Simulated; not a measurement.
# BaTiO3, HSE06: a self-consistent calculation at fixed positions

Program: an electronic-structure code (development build), plane waves with its own PAW datasets. The cell matches entry 9015236 of the Crystallography Open Database, at 1.017 times its volume per atom.

## Input

Lengths are in Å, energies in eV and positions fractional. Keys for the starting density, mixing and convergence are left out.

```yaml
crystal:
  lattice:
    - [4.02621708, 0.0, 0.0]
    - [0.01103128, 4.02619696, 0.0]
    - [0.01103128, 0.01100112, 4.02618691]
  atoms:
    - { symbol: Ba, position: [0.0, 0.0, 0.0] }
    - { symbol: Ti, position: [0.4853, 0.4853, 0.4853], spin: 1.0 }
    - { symbol: O, position: [0.5088, 0.5088, 0.0185] }
    - { symbol: O, position: [0.0185, 0.5088, 0.5088] }
    - { symbol: O, position: [0.5088, 0.0185, 0.5088] }
kpoints:
  mp_grid: { grid: [3, 3, 3], shift: [0, 0, 0] }
magnetization:
  spin_polarized: true
scf:
  occupations: { method: fermi_dirac }
hamiltonian:
  pseudopotentials: { kind: paw }
  xc: hse06
basis:
  ecutwfc: 420
```

## Result

The hybrid ran on the mesh above. Its free energy and density were then corrected to a 5×5×5 mesh, by adding the change that a PBE run showed between the two meshes.

- Free energy: -10163.5000 eV per cell, -2032.7000 eV per atom (its zero depends on the PAW datasets)
- Valence electrons: 40
- k-points at the start of the run: 6
- Spin: collinear, with every site's spin moment under 0.01 μB

Electrons near each atom are the smooth valence density's integral over a sphere (radii in Å: Ba 1.40, Ti 1.40, O 0.95). The spheres may overlap, only waves up to 11 Å⁻¹ are summed, and the values aren't ionic charges.

| Atom | Electrons |
|---|---|
| Ba 1 | 7.42 |
| Ti 2 | 11.76 |
| O 3 | 5.75 |
| O 4 | 5.75 |
| O 5 | 5.75 |

Long-wave Fourier components of the smooth valence density, as its integral over the cell times exp(-iG·r), in electrons:

| h k l | d, Å | Re | Im |
|---|---|---|---|
| 0 0 1 | 4.026 | -8.48 | -0.85 |
| 0 1 0 | 4.026 | -8.48 | -0.85 |
| 1 0 0 | 4.026 | -8.48 | -0.85 |
| 0 1 1 | 2.851 | 5.49 | 2.33 |
| 1 0 1 | 2.851 | 5.49 | 2.33 |
| 1 1 0 | 2.851 | 5.49 | 2.33 |
| 0 1 -1 | 2.843 | 5.49 | 0.00 |
| 1 0 -1 | 2.843 | 5.49 | 0.00 |
| 1 -1 0 | 2.843 | 5.49 | 0.00 |
| 1 1 1 | 2.331 | 7.17 | -4.11 |
| 1 -1 1 | 2.322 | 7.18 | -1.37 |
| 1 1 -1 | 2.322 | 7.18 | -1.37 |
| 1 -1 -1 | 2.322 | 7.18 | 1.37 |
| 0 0 2 | 2.013 | 14.7 | -0.54 |

This state isn't known to be the ground state. A hybrid can settle in a wrong state on a partly filled d or f shell, so these values are doubtful.
